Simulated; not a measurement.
# Ga2H4O6, a composed functional: a self-consistent calculation at fixed positions

Program: an electronic-structure code (development build), plane waves with its own PAW datasets. The cell is a slab in vacuum. It was generated, and needn't be a real material.

## Input

Lengths are in Å, energies in eV and positions fractional. Keys for the starting density, mixing and convergence are left out.

```yaml
crystal:
  lattice:
    - [4.222436, 0.0, 0.0]
    - [-1.633458, 6.198878, 0.0]
    - [0.0, 0.0, 21.31707696]
  atoms:
    - { symbol: Ga, position: [0.420622, 0.529572, 0.53947616] }
    - { symbol: Ga, position: [0.752459, 0.094856, 0.60125865] }
    - { symbol: H, position: [0.850268, 0.386533, 0.44976969] }
    - { symbol: H, position: [0.166804, 0.936776, 0.51241406] }
    - { symbol: O, position: [0.007508, 0.355164, 0.50212678] }
    - { symbol: O, position: [0.409397, 0.103182, 0.53761044] }
    - { symbol: O, position: [0.044348, 0.461517, 0.39874135] }
    - { symbol: O, position: [0.270932, 0.752375, 0.49807993] }
    - { symbol: O, position: [0.634216, 0.51044, 0.45790198] }
    - { symbol: O, position: [0.892402, 0.888804, 0.54772428] }
    - { symbol: H, position: [0.687288, 0.213371, 0.42658692] }
    - { symbol: H, position: [0.101006, 0.985626, 0.45910777] }
kpoints:
  mp_grid: { grid: [5, 3, 1], shift: [0.0, 0.0, 0.0] }
magnetization:
  spin_polarized: false
scf:
  occupations: { method: fermi_dirac, width: 0.0915 }
  lower_state_search: "off"
hamiltonian:
  pseudopotentials: { kind: paw }
  xc: { exchange: pbe, correlation: lda }
efield:
  axis: 3
  dipole_correction: true
  amplitude: 0.214
basis:
  ecutwfc: 420
```

## Result

- Free energy: -11129.1497 eV per cell, -927.4291 eV per atom (its zero depends on the PAW datasets)
- Energy extrapolated to zero smearing: -11128.9759 eV per cell
- Valence electrons: 66
- k-points at the start of the run: 8
- Spin: not polarised

Electrons near each atom are the smooth valence density's integral over a sphere (radii in Å: Ga 1.40, H 0.66, O 0.95). The spheres may overlap, only waves up to 11 Å⁻¹ are summed, and the values aren't ionic charges.

| Atom | Electrons |
|---|---|
| Ga 1 | 12.16 |
| Ga 2 | 11.96 |
| H 3 | 0.70 |
| H 4 | 0.67 |
| O 5 | 5.47 |
| O 6 | 5.47 |
| O 7 | 5.22 |
| O 8 | 5.44 |
| O 9 | 5.40 |
| O 10 | 5.49 |
| H 11 | 0.41 |
| H 12 | 0.41 |

Long-wave Fourier components of the smooth valence density, as its integral over the cell times exp(-iG·r), in electrons:

| h k l | d, Å | Re | Im |
|---|---|---|---|
| 0 0 1 | 21.317 | -60.5 | 7.80 |
| 0 0 2 | 10.659 | 46.3 | -13.5 |
| 0 0 3 | 7.106 | -28.4 | 16.1 |
| 0 1 0 | 6.199 | -6.24 | -4.83 |
| 0 1 1 | 5.952 | 8.77 | 13.2 |
| 0 1 -1 | 5.952 | 4.78 | -6.59 |
| 0 1 2 | 5.359 | -10.9 | -15.3 |
| 0 1 -2 | 5.359 | -5.16 | 16.4 |
| 0 0 4 | 5.329 | 12.4 | -15.6 |
| 0 1 3 | 4.671 | 11.4 | 10.9 |
| 0 1 -3 | 4.671 | 7.07 | -20.7 |
| 0 0 5 | 4.263 | -2.25 | 13.2 |
| 1 0 0 | 4.083 | -2.21 | 3.20 |
| 0 1 4 | 4.041 | -9.58 | -2.58 |

This state isn't known to be the ground state.
